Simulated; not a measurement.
# HoN3, PBE: a self-consistent calculation at fixed positions

Program: an electronic-structure code (development build), plane waves with its own PAW datasets. The cell is a known structure type with other elements put in, then strained and with its atoms displaced. It was generated, and needn't be a real material.

## Input

Lengths are in Å, energies in eV and positions fractional. Keys for the starting density, mixing and convergence are left out.

```yaml
crystal:
  lattice:
    - [3.574917, -0.022422, -0.060613]
    - [-0.022422, 3.634584, 0.053706]
    - [-0.060613, 0.053706, 3.574093]
  atoms:
    - { symbol: Ho, position: [0.927165, 0.953246, 0.056992] }
    - { symbol: "N", position: [0.961284, 0.526377, 0.482908] }
    - { symbol: "N", position: [0.477412, 0.971577, 0.516134] }
    - { symbol: "N", position: [0.521352, 0.532763, 0.952394] }
kpoints:
  mp_grid: { grid: [5, 5, 5], shift: [0.5, 0.5, 0.0] }
magnetization:
  spin_polarized: false
scf:
  occupations: { method: fermi_dirac }
  lower_state_search: "off"
hamiltonian:
  pseudopotentials: { kind: paw }
  xc: pbe
basis:
  ecutwfc: 420
```

## Result

- Free energy: -12463.7029 eV per cell, -3115.9257 eV per atom (its zero depends on the PAW datasets)
- Energy extrapolated to zero smearing: -12463.4687 eV per cell
- Valence electrons: 36
- k-points at the start of the run: 63
- Spin: not polarised

Electrons near each atom are the smooth valence density's integral over a sphere (radii in Å: Ho 1.40, N 1.02). The spheres may overlap, only waves up to 11 Å⁻¹ are summed, and the values aren't ionic charges.

| Atom | Electrons |
|---|---|
| Ho 1 | 19.24 |
| N 2 | 4.42 |
| N 3 | 4.40 |
| N 4 | 4.43 |

Long-wave Fourier components of the smooth valence density, as its integral over the cell times exp(-iG·r), in electrons:

| h k l | d, Å | Re | Im |
|---|---|---|---|
| 0 1 0 | 3.633 | 10.9 | 6.47 |
| 1 0 0 | 3.573 | 9.78 | 7.55 |
| 0 0 1 | 3.571 | 10.3 | -4.25 |
| 0 1 1 | 2.585 | 9.25 | -1.37 |
| 1 0 -1 | 2.570 | 5.54 | 10.3 |
| 1 -1 0 | 2.563 | 9.24 | 1.13 |
| 1 1 0 | 2.533 | 5.81 | 6.16 |
| 0 1 -1 | 2.510 | 6.82 | 7.01 |
| 1 0 1 | 2.485 | 9.05 | -0.07 |
| 1 -1 -1 | 2.128 | 15.1 | 5.32 |
| 1 1 -1 | 2.069 | 9.96 | 8.18 |
| 1 1 1 | 2.063 | 15.0 | 4.38 |
| 1 -1 1 | 2.039 | 15.0 | -0.38 |
| 0 2 0 | 1.817 | 11.3 | 3.97 |

This state isn't known to be the ground state.
